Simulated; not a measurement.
# Zr2MnTeO6, a composed functional: a self-consistent calculation at fixed positions

Program: an electronic-structure code (development build), plane waves with its own PAW datasets. The cell is a known structure type with other elements put in, at an estimated volume. It was generated, and needn't be a real material.

## Input

Lengths are in Å, energies in eV and positions fractional. Keys for the starting density, mixing and convergence are left out.

```yaml
crystal:
  lattice:
    - [0.0, 3.73548944, 3.73548944]
    - [3.73548944, 0.0, 3.73548944]
    - [3.73548944, 3.73548944, 0.0]
  atoms:
    - { symbol: Zr, position: [0.25, 0.25, 0.25] }
    - { symbol: Zr, position: [0.75, 0.75, 0.75] }
    - { symbol: Mn, position: [0.0, 0.0, 0.0] }
    - { symbol: Te, position: [0.5, 0.5, 0.5] }
    - { symbol: O, position: [0.73545, 0.26455, 0.26455] }
    - { symbol: O, position: [0.26455, 0.73545, 0.26455] }
    - { symbol: O, position: [0.26455, 0.73545, 0.73545] }
    - { symbol: O, position: [0.73545, 0.26455, 0.73545] }
    - { symbol: O, position: [0.26455, 0.26455, 0.73545] }
    - { symbol: O, position: [0.73545, 0.73545, 0.26455] }
kpoints:
  mp_grid: { grid: [4, 4, 4], shift: [0.0, 0.0, 0.0] }
magnetization:
  spin_polarized: false
scf:
  occupations: { method: methfessel_paxton, width: 0.0513 }
  lower_state_search: "off"
hamiltonian:
  pseudopotentials: { kind: paw }
  xc: { exchange: { slater: 0.29, rpw86: 0.71 }, correlation: pbesol }
basis:
  ecutwfc: 420
```

## Result

- Free energy: -22603.9341 eV per cell, -2260.3934 eV per atom (its zero depends on the PAW datasets)
- Energy extrapolated to zero smearing: -22603.9319 eV per cell
- Valence electrons: 91
- k-points at the start of the run: 8
- Spin: not polarised

Electrons near each atom are the smooth valence density's integral over a sphere (radii in Å: Zr 1.40, Mn 1.40, Te 1.40, O 0.95). The spheres may overlap, only waves up to 11 Å⁻¹ are summed, and the values aren't ionic charges.

| Atom | Electrons |
|---|---|
| Zr 1 | 9.92 |
| Zr 2 | 9.92 |
| Mn 3 | 15.53 |
| Te 4 | 17.71 |
| O 5 | 5.93 |
| O 6 | 5.93 |
| O 7 | 5.93 |
| O 8 | 5.93 |
| O 9 | 5.93 |
| O 10 | 5.93 |

Long-wave Fourier components of the smooth valence density, as its integral over the cell times exp(-iG·r), in electrons:

| h k l | d, Å | Re | Im |
|---|---|---|---|
| 0 1 0 | 4.313 | -2.19 | 0.00 |
| 1 0 0 | 4.313 | -2.19 | 0.00 |
| 1 1 1 | 4.313 | -2.19 | 0.00 |
| 0 0 1 | 4.313 | -2.19 | 0.00 |
| 1 1 0 | 3.736 | 17.9 | 0.00 |
| 0 1 1 | 3.736 | 17.9 | 0.00 |
| 1 0 1 | 3.736 | 17.9 | 0.00 |
| 1 -1 0 | 2.641 | 20.0 | 0.00 |
| 0 1 -1 | 2.641 | 20.0 | 0.00 |
| 1 0 -1 | 2.641 | 20.0 | 0.00 |
| 1 2 1 | 2.641 | 20.0 | 0.00 |
| 2 1 1 | 2.641 | 20.0 | 0.00 |
| 1 1 2 | 2.641 | 20.0 | 0.00 |
| 0 2 1 | 2.253 | 2.14 | 0.00 |

This state isn't known to be the ground state.
